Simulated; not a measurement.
# BrBi2CaF4, r2SCAN: a self-consistent calculation at fixed positions

Program: an electronic-structure code (development build), plane waves with its own PAW datasets. The cell is a known structure type with other elements put in, then strained and with its atoms displaced. It was generated, and needn't be a real material.

## Input

Lengths are in Å, energies in eV and positions fractional. Keys for the starting density, mixing and convergence are left out.

```yaml
crystal:
  lattice:
    - [4.046088, -0.064152, 0.054522]
    - [-0.064152, 3.936906, 0.001344]
    - [0.128284, 0.003162, 9.440771]
  atoms:
    - { symbol: Br, position: [0.983422, 0.008713, 0.502012] }
    - { symbol: Bi, position: [0.486196, 0.504435, 0.725787] }
    - { symbol: Bi, position: [0.513237, 0.477451, 0.278003] }
    - { symbol: Ca, position: [0.997361, 0.008096, 0.000293] }
    - { symbol: F, position: [0.514854, 0.012282, 0.85434] }
    - { symbol: F, position: [0.973444, 0.482785, 0.857145] }
    - { symbol: F, position: [0.512333, 0.003572, 0.142021] }
    - { symbol: F, position: [0.014604, 0.485461, 0.149115] }
kpoints:
  mp_grid: { grid: [5, 5, 2], shift: [0.5, 0.5, 0.0] }
magnetization:
  spin_polarized: false
scf:
  occupations: { method: fermi_dirac }
  lower_state_search: "off"
hamiltonian:
  pseudopotentials: { kind: paw }
  xc: r2scan
basis:
  ecutwfc: 500
```

## Result

- Free energy: -32679.7137 eV per cell, -4084.9642 eV per atom (its zero depends on the PAW datasets)
- Energy extrapolated to zero smearing: -32679.6306 eV per cell
- Valence electrons: 75
- k-points at the start of the run: 26
- Spin: not polarised

Electrons near each atom are the smooth valence density's integral over a sphere (radii in Å: Br 1.40, Bi 1.40, Ca 1.40, F 0.96). The spheres may overlap, only waves up to 11 Å⁻¹ are summed, and the values aren't ionic charges.

| Atom | Electrons |
|---|---|
| Br 1 | 6.00 |
| Bi 2 | 12.63 |
| Bi 3 | 12.63 |
| Ca 4 | 8.43 |
| F 5 | 6.76 |
| F 6 | 6.75 |
| F 7 | 6.76 |
| F 8 | 6.75 |

Long-wave Fourier components of the smooth valence density, as its integral over the cell times exp(-iG·r), in electrons:

| h k l | d, Å | Re | Im |
|---|---|---|---|
| 0 0 1 | 9.438 | 14.9 | 0.05 |
| 0 0 2 | 4.719 | -14.7 | 0.41 |
| 1 0 0 | 4.043 | -9.05 | 2.04 |
| 0 1 0 | 3.935 | -8.75 | -3.52 |
| 1 0 1 | 3.754 | 5.84 | 0.38 |
| 1 0 -1 | 3.681 | 5.23 | 0.85 |
| 0 1 1 | 3.634 | 4.54 | -0.90 |
| 0 1 -1 | 3.631 | 6.98 | -1.09 |
| 0 0 3 | 3.146 | -9.99 | 0.09 |
| 1 0 2 | 3.112 | 22.0 | -0.16 |
| 1 0 -2 | 3.030 | 25.1 | 0.51 |
| 0 1 2 | 3.024 | 24.5 | 0.18 |
| 0 1 -2 | 3.020 | 22.8 | 1.35 |
| 1 -1 0 | 2.867 | 1.34 | 1.03 |

This state isn't known to be the ground state.
